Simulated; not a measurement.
# Cr2N2, PBE: a self-consistent calculation at fixed positions

Program: an electronic-structure code (development build), plane waves with its own PAW datasets. The cell is strained, with displaced atoms. It was generated, and needn't be a real material.

## Input

Lengths are in Å, energies in eV and positions fractional. Keys for the starting density, mixing and convergence are left out.

```yaml
crystal:
  lattice:
    - [-2.015099, 4.033474, 2.014218]
    - [2.01649, -0.002548, 2.020705]
    - [2.013507, 2.015724, 0.000436]
  atoms:
    - { symbol: Cr, position: [0.035948, 0.974435, 0.01908], spin: 3, spin_axis: [0.70672, 0.7075, 0.00015] }
    - { symbol: Cr, position: [0.514343, 0.577328, 0.940913], spin: -3, spin_axis: [0.70672, 0.7075, 0.00015] }
    - { symbol: "N", position: [0.253177, 0.780188, 0.509544] }
    - { symbol: "N", position: [0.760547, 0.197775, 0.549513] }
kpoints:
  mp_grid: { grid: [4, 7, 8], shift: [0.0, 0.5, 0.0] }
magnetization:
  noncollinear: true
  spin_orbit: false
scf:
  occupations: { method: cold, width: 0.0345 }
hamiltonian:
  pseudopotentials: { kind: paw }
  xc: pbe
basis:
  ecutwfc: 420
```

## Result

- Free energy: -7524.4420 eV per cell, -1881.1105 eV per atom (its zero depends on the PAW datasets)
- Energy extrapolated to zero smearing: -7524.4421 eV per cell
- Valence electrons: 38
- k-points at the start of the run: 114
- Spin: spinor wavefunctions
- Total spin moment of the cell: about (0.0, 0.0, 0.0) μB

Electrons near each atom are the smooth valence density's integral over a sphere (radii in Å: Cr 1.40, N 1.02). The spheres may overlap, only waves up to 11 Å⁻¹ are summed, and the values aren't ionic charges. The spin moments are the program's own, under a smooth weight round each atom that overlaps its neighbours', so an atom can show some of a neighbour's spin and they needn't add up to the total.

| Atom | Electrons | Spin moment (x, y, z), μB |
|---|---|---|
| Cr 1 | 14.67 | 1.35, 1.35, 0.00 |
| Cr 2 | 14.67 | -1.36, -1.36, 0.00 |
| N 3 | 5.23 | 0.07, 0.07, 0.00 |
| N 4 | 5.14 | -0.06, -0.06, 0.00 |

Long-wave Fourier components of the smooth valence density, as its integral over the cell times exp(-iG·r), in electrons:

| h k l | d, Å | Re | Im |
|---|---|---|---|
| 1 0 0 | 4.654 | -0.05 | -1.56 |
| 0 1 0 | 2.437 | 2.32 | 5.18 |
| 1 0 1 | 2.432 | -0.97 | -4.79 |
| 0 1 1 | 2.431 | -0.70 | 1.34 |
| 1 -1 0 | 2.332 | 9.20 | 0.66 |
| 1 1 1 | 2.328 | 9.96 | -2.17 |
| 0 0 1 | 2.328 | 9.69 | 2.91 |
| 2 0 0 | 2.327 | 9.32 | -4.37 |
| 1 1 0 | 2.019 | 16.4 | -3.96 |
| 2 0 1 | 2.017 | 16.2 | -3.46 |
| 1 -1 -1 | 2.015 | 17.3 | -1.28 |
| 2 -1 0 | 1.852 | -1.95 | -5.18 |
| 2 1 1 | 1.851 | 0.08 | -0.73 |
| 1 0 -1 | 1.849 | 0.99 | 2.13 |

This state isn't known to be the ground state.
